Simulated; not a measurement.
# V2Bi6N6, a composed functional: a self-consistent calculation at fixed positions

Program: an electronic-structure code (development build), plane waves with its own PAW datasets. The cell is a known structure type with other elements put in, then strained and with its atoms displaced. It was generated, and needn't be a real material.

## Input

Lengths are in Å, energies in eV and positions fractional. Keys for the starting density, mixing and convergence are left out.

```yaml
crystal:
  lattice:
    - [7.196903, -0.064417, -0.158484]
    - [-0.048564, 5.200703, 0.04977]
    - [1.23307, 0.052376, 6.611473]
  atoms:
    - { symbol: V, position: [0.783161, 0.250683, 0.32317] }
    - { symbol: V, position: [0.173672, 0.767299, 0.726347] }
    - { symbol: Bi, position: [0.378517, 0.243343, 0.920171] }
    - { symbol: Bi, position: [0.590004, 0.770237, 0.085657] }
    - { symbol: Bi, position: [0.905609, 0.258952, 0.842593] }
    - { symbol: Bi, position: [0.091714, 0.721472, 0.161005] }
    - { symbol: Bi, position: [0.325128, 0.254741, 0.405137] }
    - { symbol: Bi, position: [0.669379, 0.717916, 0.590154] }
    - { symbol: "N", position: [0.618849, 0.228908, 0.11726] }
    - { symbol: "N", position: [0.371243, 0.741806, 0.904947] }
    - { symbol: "N", position: [0.331261, 0.71994, 0.424031] }
    - { symbol: "N", position: [0.684115, 0.244896, 0.567741] }
    - { symbol: "N", position: [0.929982, 0.77214, 0.803779] }
    - { symbol: "N", position: [0.084655, 0.274477, 0.166024] }
kpoints:
  mp_grid: { grid: [3, 4, 3], shift: [0.5, 0.0, 0.0] }
magnetization:
  spin_polarized: false
scf:
  occupations: { method: gaussian, width: 0.1737 }
  lower_state_search: "off"
hamiltonian:
  pseudopotentials: { kind: paw }
  xc: { exchange: b88, correlation: pbe }
basis:
  ecutwfc: 420
```

## Result

- Free energy: -82783.4980 eV per cell, -5913.1070 eV per atom (its zero depends on the PAW datasets)
- Energy extrapolated to zero smearing: -82783.4151 eV per cell
- Valence electrons: 146
- k-points at the start of the run: 19
- Spin: not polarised

Electrons near each atom are the smooth valence density's integral over a sphere (radii in Å: V 1.40, Bi 1.40, N 1.02). The spheres may overlap, only waves up to 11 Å⁻¹ are summed, and the values aren't ionic charges.

| Atom | Electrons |
|---|---|
| V 1 | 12.95 |
| V 2 | 12.78 |
| Bi 3 | 12.77 |
| Bi 4 | 12.84 |
| Bi 5 | 12.69 |
| Bi 6 | 12.77 |
| Bi 7 | 12.71 |
| Bi 8 | 12.70 |
| N 9 | 4.78 |
| N 10 | 4.83 |
| N 11 | 4.59 |
| N 12 | 4.90 |
| N 13 | 4.83 |
| N 14 | 4.66 |

Long-wave Fourier components of the smooth valence density, as its integral over the cell times exp(-iG·r), in electrons:

| h k l | d, Å | Re | Im |
|---|---|---|---|
| 1 0 0 | 7.103 | -5.60 | -1.40 |
| 0 0 1 | 6.636 | 10.5 | -0.17 |
| 1 0 1 | 5.296 | 4.76 | -1.10 |
| 0 1 0 | 5.199 | -2.71 | -0.54 |
| 1 0 -1 | 4.499 | 2.71 | -10.4 |
| 1 -1 0 | 4.239 | -10.2 | -0.77 |
| 1 1 0 | 4.154 | 6.71 | 1.50 |
| 0 1 1 | 4.130 | -8.69 | 4.05 |
| 0 1 -1 | 4.056 | 14.0 | 0.47 |
| 1 -1 1 | 3.712 | -0.80 | 6.24 |
| 1 1 1 | 3.708 | 1.23 | 3.93 |
| 2 0 0 | 3.551 | -12.8 | -3.29 |
| 1 -1 -1 | 3.447 | -7.20 | -0.57 |
| 2 0 1 | 3.366 | 14.8 | 1.16 |

This state isn't known to be the ground state.
